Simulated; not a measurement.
# SnLiMgPd, PBE: a self-consistent calculation at fixed positions

Program: an electronic-structure code (development build), plane waves with its own PAW datasets. The cell is a slab in vacuum. It was generated, and needn't be a real material.

## Input

Lengths are in Å, energies in eV and positions fractional. Keys for the starting density, mixing and convergence are left out.

```yaml
crystal:
  lattice:
    - [4.319644, 0.0, 0.0]
    - [-2.09821, -9.427688, 0.0]
    - [0.0, 0.0, 14.07011]
  atoms:
    - { symbol: Sn, position: [0.18641, 0.748654, 0.064674] }
    - { symbol: Li, position: [0.599013, 0.60091, 0.040846] }
    - { symbol: Mg, position: [0.071456, 0.473043, 0.001281] }
    - { symbol: Pd, position: [0.80415, 0.933978, 0.099873] }
kpoints:
  mp_grid: { grid: [4, 2, 1], shift: [0.5, 0.0, 0.0] }
magnetization:
  spin_polarized: false
scf:
  occupations: { method: fermi_dirac }
  lower_state_search: "off"
hamiltonian:
  pseudopotentials: { kind: paw }
  xc: pbe
basis:
  ecutwfc: 420
```

## Result

- Free energy: -15121.8624 eV per cell, -3780.4656 eV per atom (its zero depends on the PAW datasets)
- Energy extrapolated to zero smearing: -15121.8377 eV per cell
- Valence electrons: 45
- k-points at the start of the run: 4
- Spin: not polarised

Electrons near each atom are the smooth valence density's integral over a sphere (radii in Å: Sn 1.40, Li 1.40, Mg 1.40, Pd 1.40). The spheres may overlap, only waves up to 11 Å⁻¹ are summed, and the values aren't ionic charges.

| Atom | Electrons |
|---|---|
| Sn 1 | 12.21 |
| Li 2 | 2.80 |
| Mg 3 | 8.83 |
| Pd 4 | 17.01 |

Long-wave Fourier components of the smooth valence density, as its integral over the cell times exp(-iG·r), in electrons:

| h k l | d, Å | Re | Im |
|---|---|---|---|
| 0 0 1 | 14.070 | 39.2 | -16.5 |
| 0 1 0 | 9.428 | 4.12 | 20.2 |
| 0 1 1 | 7.832 | 10.6 | 8.89 |
| 0 1 -1 | 7.832 | -8.23 | 25.5 |
| 0 0 2 | 7.035 | 25.0 | -26.1 |
| 0 1 2 | 5.638 | 9.39 | -2.63 |
| 0 1 -2 | 5.638 | -21.1 | 22.3 |
| 0 2 0 | 4.714 | 7.67 | 11.4 |
| 0 0 3 | 4.690 | 9.23 | -26.2 |
| 0 2 1 | 4.470 | 12.4 | 7.44 |
| 0 2 -1 | 4.470 | 0.78 | 11.0 |
| 1 0 0 | 4.216 | 14.1 | 1.83 |
| 1 -1 0 | 4.205 | -3.92 | 11.1 |
| 0 1 3 | 4.199 | 2.83 | -9.48 |

This state isn't known to be the ground state.
